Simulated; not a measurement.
# Lu2Rh2, PBE: a self-consistent calculation at fixed positions

Program: an electronic-structure code (development build), plane waves with its own PAW datasets. The cell is a slab in vacuum. It was generated, and needn't be a real material.

## Input

Lengths are in Å, energies in eV and positions fractional. Keys for the starting density, mixing and convergence are left out.

```yaml
crystal:
  lattice:
    - [3.391143, 0.0, 0.0]
    - [0.074279, -3.446739, 0.0]
    - [0.0, 0.0, 18.892648]
  atoms:
    - { symbol: Lu, position: [0.029191, 0.979974, 0.128257] }
    - { symbol: Lu, position: [0.031999, 0.951895, 0.30806] }
    - { symbol: Rh, position: [0.501513, 0.519998, 0.049108] }
    - { symbol: Rh, position: [0.479243, 0.465787, 0.220895] }
kpoints:
  mp_grid: { grid: [5, 5, 1], shift: [0.5, 0.0, 0.0] }
magnetization:
  spin_polarized: false
scf:
  occupations: { method: fermi_dirac }
  lower_state_search: "off"
hamiltonian:
  pseudopotentials: { kind: paw }
  xc: pbe
basis:
  ecutwfc: 420
```

## Result

- Free energy: -42271.2669 eV per cell, -10567.8167 eV per atom (its zero depends on the PAW datasets)
- Energy extrapolated to zero smearing: -42271.1981 eV per cell
- Valence electrons: 84
- k-points at the start of the run: 13
- Spin: not polarised

Electrons near each atom are the smooth valence density's integral over a sphere (radii in Å: Lu 1.40, Rh 1.40). The spheres may overlap, only waves up to 11 Å⁻¹ are summed, and the values aren't ionic charges.

| Atom | Electrons |
|---|---|
| Lu 1 | 23.02 |
| Lu 2 | 22.85 |
| Rh 3 | 16.05 |
| Rh 4 | 16.20 |

Long-wave Fourier components of the smooth valence density, as the integral over the cell of the density times exp(-iG·r), in electrons:

| h k l | d, Å | Re | Im |
|---|---|---|---|
| 0 0 1 | 18.893 | 27.4 | -62.5 |
| 0 0 2 | 9.446 | -20.7 | -23.2 |
| 0 0 3 | 6.298 | 4.24 | -3.72 |
| 0 0 4 | 4.723 | -3.44 | -23.0 |
| 0 0 5 | 3.779 | -20.8 | -0.71 |
| 0 1 0 | 3.447 | 12.4 | 6.73 |
| 0 1 1 | 3.391 | -1.99 | -13.8 |
| 0 1 -1 | 3.391 | -11.4 | 15.1 |
| 1 0 0 | 3.390 | 12.5 | -8.46 |
| 1 0 1 | 3.337 | -14.3 | -15.8 |
| 1 0 -1 | 3.337 | 0.26 | 13.3 |
| 0 1 2 | 3.238 | -13.5 | 3.45 |
| 0 1 -2 | 3.238 | -10.9 | -4.71 |
| 1 0 2 | 3.191 | -13.8 | 8.84 |

This state isn't known to be the ground state.
